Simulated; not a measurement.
# Pr3Mg3Pt3, r2SCAN: a self-consistent calculation at fixed positions

Program: an electronic-structure code (development build), plane waves with its own PAW datasets. The cell matches entry 7222778 of the Crystallography Open Database, at 1.014 times its volume per atom.

## Input

Lengths are in Å, energies in eV and positions fractional. Keys for the starting density, mixing and convergence are left out.

```yaml
crystal:
  lattice:
    - [7.55768633, 0.0, 0.0]
    - [-3.77884317, 6.54515286, 0.0]
    - [0.0, 0.0, 4.14540612]
  atoms:
    - { symbol: Pr, position: [0.5862, 0.0, 0.0] }
    - { symbol: Pr, position: [0.4138, 0.4138, 0.0] }
    - { symbol: Pr, position: [0.0, 0.5862, 0.0] }
    - { symbol: Mg, position: [0.2391, 0.0, 0.5] }
    - { symbol: Mg, position: [0.7609, 0.7609, 0.5] }
    - { symbol: Mg, position: [0.0, 0.2391, 0.5] }
    - { symbol: Pt, position: [0.0, 0.0, 0.0] }
    - { symbol: Pt, position: [0.6667, 0.3333, 0.5] }
    - { symbol: Pt, position: [0.3333, 0.6667, 0.5] }
kpoints:
  mp_grid: { grid: [3, 3, 4], shift: [0.0, 0.0, 0.5] }
magnetization:
  spin_polarized: false
scf:
  occupations: { method: fermi_dirac }
  lower_state_search: standard
hamiltonian:
  pseudopotentials: { kind: paw }
  xc: r2scan
basis:
  ecutwfc: 500
```

## Result

- Free energy: -64240.1179 eV per cell, -7137.7909 eV per atom (its zero depends on the PAW datasets)
- Energy extrapolated to zero smearing: -64239.6058 eV per cell
- Valence electrons: 123
- k-points at the start of the run: 18 (the crystal's symmetry wasn't imposed)
- Spin: not polarised

Electrons near each atom are the smooth valence density's integral over a sphere (radii in Å: Pr 1.40, Mg 1.40, Pt 1.40). The spheres may overlap, only waves up to 11 Å⁻¹ are summed, and the values aren't ionic charges.

| Atom | Electrons |
|---|---|
| Pr 1 | 10.39 |
| Pr 2 | 10.39 |
| Pr 3 | 10.39 |
| Mg 4 | 9.05 |
| Mg 5 | 9.05 |
| Mg 6 | 9.05 |
| Pt 7 | 17.07 |
| Pt 8 | 17.02 |
| Pt 9 | 17.02 |

Long-wave Fourier components of the smooth valence density, as its integral over the cell times exp(-iG·r), in electrons:

| h k l | d, Å | Re | Im |
|---|---|---|---|
| 0 1 0 | 6.545 | 2.81 | 0.00 |
| 1 -1 0 | 6.545 | 2.79 | 0.00 |
| 1 0 0 | 6.545 | 2.81 | 0.00 |
| 0 0 1 | 4.145 | -14.0 | 0.00 |
| 1 -2 0 | 3.779 | 23.3 | -0.49 |
| 1 1 0 | 3.779 | 23.3 | -0.49 |
| 2 -1 0 | 3.779 | 23.3 | 0.49 |
| 0 1 1 | 3.502 | 11.4 | 0.00 |
| 0 1 -1 | 3.502 | 11.4 | 0.00 |
| 1 -1 1 | 3.502 | 11.4 | 0.01 |
| 1 -1 -1 | 3.502 | 11.4 | -0.01 |
| 1 0 1 | 3.502 | 11.4 | 0.00 |
| 1 0 -1 | 3.502 | 11.4 | 0.00 |
| 0 2 0 | 3.273 | 4.89 | 0.00 |

This state isn't known to be the ground state.
